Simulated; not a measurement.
# Cr4O6, r2SCAN: a self-consistent calculation at fixed positions

Program: an electronic-structure code (development build), plane waves with its own PAW datasets. The cell matches entry 1011067 of the Crystallography Open Database, at 1.000 times its volume per atom.

## Input

Lengths are in Å, energies in eV and positions fractional. Keys for the starting density, mixing and convergence are left out.

```yaml
crystal:
  lattice:
    - [5.35, 0.0, 0.0]
    - [3.06863, 4.38246, 0.0]
    - [3.06863, 1.59743, 4.08096]
  atoms:
    - { symbol: Cr, position: [0.1, 0.1, 0.1], spin: 3.0 }
    - { symbol: Cr, position: [0.4, 0.4, 0.4], spin: -3.0 }
    - { symbol: Cr, position: [0.9, 0.9, 0.9], spin: 3.0 }
    - { symbol: Cr, position: [0.6, 0.6, 0.6], spin: -3.0 }
    - { symbol: O, position: [0.7, 0.8, 0.25] }
    - { symbol: O, position: [0.25, 0.7, 0.8] }
    - { symbol: O, position: [0.8, 0.25, 0.7] }
    - { symbol: O, position: [0.3, 0.2, 0.75] }
    - { symbol: O, position: [0.75, 0.3, 0.2] }
    - { symbol: O, position: [0.2, 0.75, 0.3] }
kpoints:
  mp_grid: { grid: [5, 5, 5], shift: [0.5, 0.5, 0.5] }
magnetization:
  spin_polarized: true
scf:
  occupations: { method: fermi_dirac, width: 0.0256 }
hamiltonian:
  pseudopotentials: { kind: paw }
  xc: r2scan
basis:
  ecutwfc: 500
```

## Result

- Free energy: -16916.3956 eV per cell, -1691.6396 eV per atom (its zero depends on the PAW datasets)
- Energy extrapolated to zero smearing: -16916.3924 eV per cell
- Valence electrons: 92
- k-points at the start of the run: 63 (the crystal's symmetry wasn't imposed)
- Spin: collinear
- Total spin moment of the cell: about 0.0 μB

Electrons near each atom are the smooth valence density's integral over a sphere (radii in Å: Cr 1.40, O 0.95). The spheres may overlap, only waves up to 11 Å⁻¹ are summed, and the values aren't ionic charges. The spin moments are the program's own, from other spheres that don't overlap.

| Atom | Electrons | Spin moment, μB |
|---|---|---|
| Cr 1 | 18.85 | 0.31 |
| Cr 2 | 18.85 | -0.31 |
| Cr 3 | 18.85 | 0.31 |
| Cr 4 | 18.85 | -0.31 |
| O 5 | 6.57 | 0.00 |
| O 6 | 6.57 | 0.00 |
| O 7 | 6.57 | 0.00 |
| O 8 | 6.57 | 0.00 |
| O 9 | 6.57 | 0.00 |
| O 10 | 6.57 | 0.00 |

Long-wave Fourier components of the smooth valence density, as its integral over the cell times exp(-iG·r), in electrons:

| h k l | d, Å | Re | Im |
|---|---|---|---|
| 1 1 0 | 3.620 | 21.8 | 0.00 |
| 1 0 1 | 3.620 | 21.8 | 0.00 |
| 0 1 1 | 3.620 | 21.8 | 0.00 |
| 1 1 2 | 2.659 | -35.1 | 0.00 |
| 2 1 1 | 2.659 | -35.1 | 0.00 |
| 1 2 1 | 2.659 | -35.1 | 0.00 |
| 1 0 -1 | 2.470 | 24.6 | 0.00 |
| 0 1 -1 | 2.470 | 24.6 | 0.00 |
| 1 -1 0 | 2.470 | 24.6 | 0.00 |
| 2 2 2 | 2.263 | -45.5 | 0.00 |
| 2 1 0 | 2.168 | 8.29 | 0.00 |
| 0 1 2 | 2.168 | -8.29 | 0.00 |
| 1 0 2 | 2.168 | 8.29 | 0.00 |
| 2 0 1 | 2.168 | -8.29 | 0.00 |

This state isn't known to be the ground state.
